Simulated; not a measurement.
# InNd3, PBE: a self-consistent calculation at fixed positions

Program: an electronic-structure code (development build), plane waves with its own PAW datasets. The cell matches entry 2310950 of the Crystallography Open Database, at 0.989 times its volume per atom.

## Input

Lengths are in Å, energies in eV and positions fractional. Keys for the starting density, mixing and convergence are left out.

```yaml
crystal:
  lattice:
    - [4.91201412, 0.0, 0.0]
    - [0.0, 4.91201412, 0.0]
    - [0.0, 0.0, 4.91201412]
  atoms:
    - { symbol: In, position: [0.0, 0.0, 0.0] }
    - { symbol: Nd, position: [0.0, 0.5, 0.5] }
    - { symbol: Nd, position: [0.5, 0.0, 0.5] }
    - { symbol: Nd, position: [0.5, 0.5, 0.0] }
kpoints:
  mp_grid: { grid: [4, 4, 4], shift: [0.0, 0.0, 0.0] }
magnetization:
  spin_polarized: true
scf:
  occupations: { method: gaussian, width: 0.1162 }
hamiltonian:
  pseudopotentials: { kind: paw }
  xc: pbe
basis:
  ecutwfc: 420
```

## Result

- Free energy: -27591.8986 eV per cell, -6897.9747 eV per atom (its zero depends on the PAW datasets)
- Energy extrapolated to zero smearing: -27591.8780 eV per cell
- Valence electrons: 55
- k-points at the start of the run: 36 (the crystal's symmetry wasn't imposed)
- Spin: collinear
- Total spin moment of the cell: about 11.7 μB

Electrons near each atom are the smooth valence density's integral over a sphere (radii in Å: In 1.40, Nd 1.40). The spheres may overlap, only waves up to 11 Å⁻¹ are summed, and the values aren't ionic charges. The spin moments are the program's own, from other spheres that don't overlap.

| Atom | Electrons | Spin moment, μB |
|---|---|---|
| In 1 | 11.53 | -0.05 |
| Nd 2 | 11.65 | 3.66 |
| Nd 3 | 11.65 | 3.66 |
| Nd 4 | 11.65 | 3.66 |

Long-wave Fourier components of the smooth valence density, as its integral over the cell times exp(-iG·r), in electrons:

| h k l | d, Å | Re | Im |
|---|---|---|---|
| 0 0 1 | 4.912 | 0.23 | 0.00 |
| 0 1 0 | 4.912 | 0.23 | 0.00 |
| 1 0 0 | 4.912 | 0.23 | 0.00 |
| 0 1 1 | 3.473 | 0.85 | 0.00 |
| 0 1 -1 | 3.473 | 0.85 | 0.00 |
| 1 0 1 | 3.473 | 0.85 | 0.00 |
| 1 0 -1 | 3.473 | 0.85 | 0.00 |
| 1 1 0 | 3.473 | 0.85 | 0.00 |
| 1 -1 0 | 3.473 | 0.85 | 0.00 |
| 1 1 1 | 2.836 | 25.4 | 0.00 |
| 1 1 -1 | 2.836 | 25.4 | 0.00 |
| 1 -1 1 | 2.836 | 25.4 | 0.00 |
| 1 -1 -1 | 2.836 | 25.4 | 0.00 |
| 0 0 2 | 2.456 | 20.9 | 0.00 |

This state isn't known to be the ground state. An open f shell has many self-consistent states, and a run often ends in a higher one.
